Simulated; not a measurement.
# YS2Cu, LDA: a self-consistent calculation at fixed positions

Program: an electronic-structure code (development build), plane waves with its own PAW datasets. The cell is a known structure type with other elements put in, at an estimated volume. It was generated, and needn't be a real material.

## Input

Lengths are in Å, energies in eV and positions fractional. Keys for the starting density, mixing and convergence are left out.

```yaml
crystal:
  lattice:
    - [3.65489813, 0.0, 0.0]
    - [-1.82744856, 3.16524127, 0.0]
    - [-1.82744856, 1.05508042, 6.71892118]
  atoms:
    - { symbol: "Y", position: [0.5, 0.5, 0.5] }
    - { symbol: S, position: [0.263, 0.737, 0.789] }
    - { symbol: S, position: [0.737, 0.263, 0.211] }
    - { symbol: Cu, position: [0.0, 0.0, 0.0], spin: 1, spin_axis: [1.0, 0.0, 0.0] }
kpoints:
  mp_grid: { grid: [6, 6, 3], shift: [0.0, 0.0, 0.5] }
magnetization:
  noncollinear: true
  spin_orbit: false
  spin_spiral: { q: [0.166667, 0.0, 0.0] }
scf:
  occupations: { method: fermi_dirac, width: 0.0182 }
hamiltonian:
  pseudopotentials: { kind: paw }
  xc: lda
basis:
  ecutwfc: 420
```

## Result

- Free energy: -12044.4138 eV per cell, -3011.1035 eV per atom (its zero depends on the PAW datasets)
- Energy extrapolated to zero smearing: -12044.4132 eV per cell
- Valence electrons: 42
- k-points at the start of the run: 56
- Spin: spinor wavefunctions, with every site's spin moment under 0.01 μB

Electrons near each atom are the smooth valence density's integral over a sphere (radii in Å: Y 1.40, S 1.32, Cu 1.40). The spheres may overlap, only waves up to 11 Å⁻¹ are summed, and the values aren't ionic charges.

| Atom | Electrons |
|---|---|
| Y 1 | 8.83 |
| S 2 | 5.34 |
| S 3 | 5.34 |
| Cu 4 | 18.37 |

Long-wave Fourier components of the smooth valence density, as its integral over the cell times exp(-iG·r), in electrons:

| h k l | d, Å | Re | Im |
|---|---|---|---|
| 0 0 1 | 6.719 | 11.3 | 0.00 |
| 0 0 2 | 3.360 | 15.4 | 0.00 |
| 1 0 0 | 3.127 | 8.91 | 0.00 |
| 1 -1 -1 | 3.127 | 8.91 | 0.00 |
| 0 1 0 | 3.127 | 8.91 | 0.00 |
| 1 0 -1 | 3.020 | 14.6 | 0.00 |
| 1 -1 0 | 3.020 | 14.6 | 0.00 |
| 0 1 1 | 3.020 | 14.6 | 0.00 |
| 0 1 -1 | 2.680 | 22.4 | 0.00 |
| 1 0 1 | 2.680 | 22.4 | 0.00 |
| 1 -1 -2 | 2.680 | 22.4 | 0.00 |
| 1 0 -2 | 2.490 | 7.85 | 0.00 |
| 1 -1 1 | 2.490 | 7.85 | 0.00 |
| 0 1 2 | 2.490 | 7.85 | 0.00 |

This state isn't known to be the ground state.
